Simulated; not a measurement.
# Eu2Sn5, a composed functional: a self-consistent calculation at fixed positions

Program: an electronic-structure code (development build), plane waves with its own PAW datasets. The system is an isolated atom, molecule or cluster in a periodic box.

## Input

Lengths are in Å, energies in eV and positions fractional. Keys for the starting density, mixing and convergence are left out.

```yaml
crystal:
  lattice:
    - [18.397994, 0.0, 0.0]
    - [0.0, 16.797406, 0.0]
    - [0.0, 0.0, 17.261313]
  atoms:
    - { symbol: Eu, position: [0.509027238, 0.497983495, 0.500939085], spin: 7 }
    - { symbol: Sn, position: [0.526001903, 0.39542591, 0.661818581] }
    - { symbol: Sn, position: [0.682712401, 0.53179278, 0.479762477] }
    - { symbol: Sn, position: [0.494290151, 0.60263854, 0.338181419] }
    - { symbol: Sn, position: [0.480831626, 0.652478752, 0.615681962] }
    - { symbol: Sn, position: [0.538044342, 0.347521248, 0.384084102] }
    - { symbol: Eu, position: [0.317287599, 0.570829039, 0.35835501], spin: 7 }
kpoints:
  mp_grid: { grid: [1, 1, 1], shift: [0.0, 0.0, 0.0] }
magnetization:
  spin_polarized: true
scf:
  occupations: { method: fermi_dirac }
hamiltonian:
  pseudopotentials: { kind: paw }
  xc: { exchange: pbe, correlation: vwn5 }
basis:
  ecutwfc: 420
```

## Result

- Free energy: -48081.5204 eV per cell, -6868.7886 eV per atom (its zero depends on the PAW datasets)
- Energy extrapolated to zero smearing: -48081.3308 eV per cell
- Valence electrons: 104
- k-points at the start of the run: 1
- Spin: collinear
- Total spin moment of the cell: about 17.7 μB

Electrons near each atom are the smooth valence density's integral over a sphere (radii in Å: Eu 1.40, Sn 1.40). The spheres may overlap, only waves up to 11 Å⁻¹ are summed, and the values aren't ionic charges. The spin moments are the program's own, from other spheres that don't overlap.

| Atom | Electrons | Spin moment, μB |
|---|---|---|
| Eu 1 | 14.79 | 6.99 |
| Sn 2 | 12.01 | 0.53 |
| Sn 3 | 12.00 | 0.26 |
| Sn 4 | 12.07 | 0.07 |
| Sn 5 | 12.00 | 0.28 |
| Sn 6 | 12.00 | 0.27 |
| Eu 7 | 14.73 | 7.01 |

Long-wave Fourier components of the smooth valence density, as its integral over the cell times exp(-iG·r), in electrons:

| h k l | d, Å | Re | Im |
|---|---|---|---|
| 1 0 0 | 18.398 | -83.6 | 2.00 |
| 0 0 1 | 17.261 | -75.5 | -14.4 |
| 0 1 0 | 16.797 | -82.4 | 9.45 |
| 1 0 1 | 12.588 | 51.0 | -0.22 |
| 1 0 -1 | 12.588 | 68.6 | -11.8 |
| 1 1 0 | 12.405 | 73.6 | -6.12 |
| 1 -1 0 | 12.405 | 54.8 | 1.92 |
| 0 1 1 | 12.038 | 66.1 | 6.16 |
| 0 1 -1 | 12.038 | 56.2 | -19.6 |
| 1 1 1 | 10.073 | -45.5 | -1.02 |
| 1 1 -1 | 10.073 | -58.9 | 18.4 |
| 1 -1 1 | 10.073 | -31.5 | 2.17 |
| 1 -1 -1 | 10.073 | -51.9 | 3.88 |
| 2 0 0 | 9.199 | 46.5 | -6.02 |

This state isn't known to be the ground state.
